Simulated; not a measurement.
# RuO3Cs, r2SCAN: a self-consistent calculation at fixed positions

Program: an electronic-structure code (development build), plane waves with its own PAW datasets. The cell is a known structure type with other elements put in, at an estimated volume. It was generated, and needn't be a real material.

## Input

Lengths are in Å, energies in eV and positions fractional. Keys for the starting density, mixing and convergence are left out.

```yaml
crystal:
  lattice:
    - [3.96714425, 0.0, 0.0]
    - [0.0, 3.96714425, 0.0]
    - [0.0, 0.0, 3.96714425]
  atoms:
    - { symbol: Ru, position: [0.0, 0.0, 0.0], spin: 3.0 }
    - { symbol: O, position: [0.5, 0.0, 0.0] }
    - { symbol: O, position: [0.0, 0.5, 0.0] }
    - { symbol: O, position: [0.0, 0.0, 0.5] }
    - { symbol: Cs, position: [0.5, 0.5, 0.5] }
kpoints:
  mp_grid: { grid: [5, 5, 5], shift: [0.0, 0.0, 0.0] }
magnetization:
  spin_polarized: true
scf:
  occupations: { method: fermi_dirac, width: 0.0153 }
hamiltonian:
  pseudopotentials: { kind: paw }
  xc: r2scan
basis:
  ecutwfc: 500
```

## Result

- Free energy: -13279.6409 eV per cell, -2655.9282 eV per atom (its zero depends on the PAW datasets)
- Energy extrapolated to zero smearing: -13279.6393 eV per cell
- Valence electrons: 43
- k-points at the start of the run: 10
- Spin: collinear
- Total spin moment of the cell: about 1.1 μB

Electrons near each atom are the smooth valence density's integral over a sphere (radii in Å: Ru 1.40, O 0.95, Cs 1.40). The spheres may overlap, only waves up to 11 Å⁻¹ are summed, and the values aren't ionic charges. The spin moments are the program's own, from other spheres that don't overlap.

| Atom | Electrons | Spin moment, μB |
|---|---|---|
| Ru 1 | 15.60 | 0.61 |
| O 2 | 5.69 | 0.11 |
| O 3 | 5.69 | 0.11 |
| O 4 | 5.69 | 0.11 |
| Cs 5 | 6.86 | -0.01 |

Long-wave Fourier components of the smooth valence density, as its integral over the cell times exp(-iG·r), in electrons:

| h k l | d, Å | Re | Im |
|---|---|---|---|
| 0 0 1 | 3.967 | 11.8 | 0.00 |
| 0 1 0 | 3.967 | 11.8 | 0.00 |
| 1 0 0 | 3.967 | 11.8 | 0.00 |
| 0 1 1 | 2.805 | 7.12 | 0.00 |
| 0 1 -1 | 2.805 | 7.12 | 0.00 |
| 1 0 1 | 2.805 | 7.12 | 0.00 |
| 1 0 -1 | 2.805 | 7.12 | 0.00 |
| 1 1 0 | 2.805 | 7.12 | 0.00 |
| 1 -1 0 | 2.805 | 7.12 | 0.00 |
| 1 1 1 | 2.290 | -4.95 | 0.00 |
| 1 1 -1 | 2.290 | -4.95 | 0.00 |
| 1 -1 1 | 2.290 | -4.95 | 0.00 |
| 1 -1 -1 | 2.290 | -4.95 | 0.00 |
| 0 0 2 | 1.984 | 15.1 | 0.00 |

This state isn't known to be the ground state.
